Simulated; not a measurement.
# TbBi2ClO4, PBE: a self-consistent calculation at fixed positions

Program: an electronic-structure code (development build), plane waves with its own PAW datasets. The cell is a slab in vacuum. It was generated, and needn't be a real material.

## Input

Lengths are in Å, energies in eV and positions fractional. Keys for the starting density, mixing and convergence are left out.

```yaml
crystal:
  lattice:
    - [3.959901, 0.0, 0.0]
    - [-0.122991, 9.085774, 0.0]
    - [0.0, 0.0, 12.888541]
  atoms:
    - { symbol: Tb, position: [0.996045, 0.006211, 0.077357] }
    - { symbol: Bi, position: [0.501324, 0.721744, 0.238885] }
    - { symbol: Bi, position: [0.503106, 0.282487, 0.236727] }
    - { symbol: Cl, position: [0.993695, 0.499296, 0.081275] }
    - { symbol: O, position: [0.004397, 0.850094, 0.235321] }
    - { symbol: O, position: [0.488566, 0.844207, 0.0777] }
    - { symbol: O, position: [0.992559, 0.158401, 0.234942] }
    - { symbol: O, position: [0.49091, 0.159323, 0.075363] }
kpoints:
  mp_grid: { grid: [5, 2, 1], shift: [0.5, 0.0, 0.0] }
magnetization:
  spin_polarized: false
scf:
  occupations: { method: fermi_dirac }
  lower_state_search: "off"
hamiltonian:
  pseudopotentials: { kind: paw }
  xc: pbe
basis:
  ecutwfc: 420
```

## Result

- Free energy: -38081.4152 eV per cell, -4760.1769 eV per atom (its zero depends on the PAW datasets)
- Energy extrapolated to zero smearing: -38081.0257 eV per cell
- Valence electrons: 80
- k-points at the start of the run: 6
- Spin: not polarised

Electrons near each atom are the smooth valence density's integral over a sphere (radii in Å: Tb 1.40, Bi 1.40, Cl 1.28, O 0.95). The spheres may overlap, only waves up to 11 Å⁻¹ are summed, and the values aren't ionic charges.

| Atom | Electrons |
|---|---|
| Tb 1 | 16.70 |
| Bi 2 | 12.55 |
| Bi 3 | 12.56 |
| Cl 4 | 6.06 |
| O 5 | 5.53 |
| O 6 | 5.49 |
| O 7 | 5.55 |
| O 8 | 5.50 |

Long-wave Fourier components of the smooth valence density, as its integral over the cell times exp(-iG·r), in electrons:

| h k l | d, Å | Re | Im |
|---|---|---|---|
| 0 0 1 | 12.889 | 36.2 | -57.7 |
| 0 1 0 | 9.086 | 18.9 | -0.89 |
| 0 1 1 | 7.426 | 14.8 | -10.5 |
| 0 1 -1 | 7.426 | 15.5 | 8.70 |
| 0 0 2 | 6.444 | -16.9 | -34.4 |
| 0 1 2 | 5.256 | 6.47 | -14.0 |
| 0 1 -2 | 5.256 | 8.16 | 13.1 |
| 0 2 0 | 4.543 | -8.31 | -0.26 |
| 0 0 3 | 4.296 | -4.42 | 0.54 |
| 0 2 1 | 4.285 | 11.6 | 14.9 |
| 0 2 -1 | 4.285 | 11.0 | -16.5 |
| 1 0 0 | 3.959 | -1.19 | 0.23 |
| 0 1 3 | 3.884 | 0.74 | -12.5 |
| 0 1 -3 | 3.884 | 1.91 | 12.9 |

This state isn't known to be the ground state.
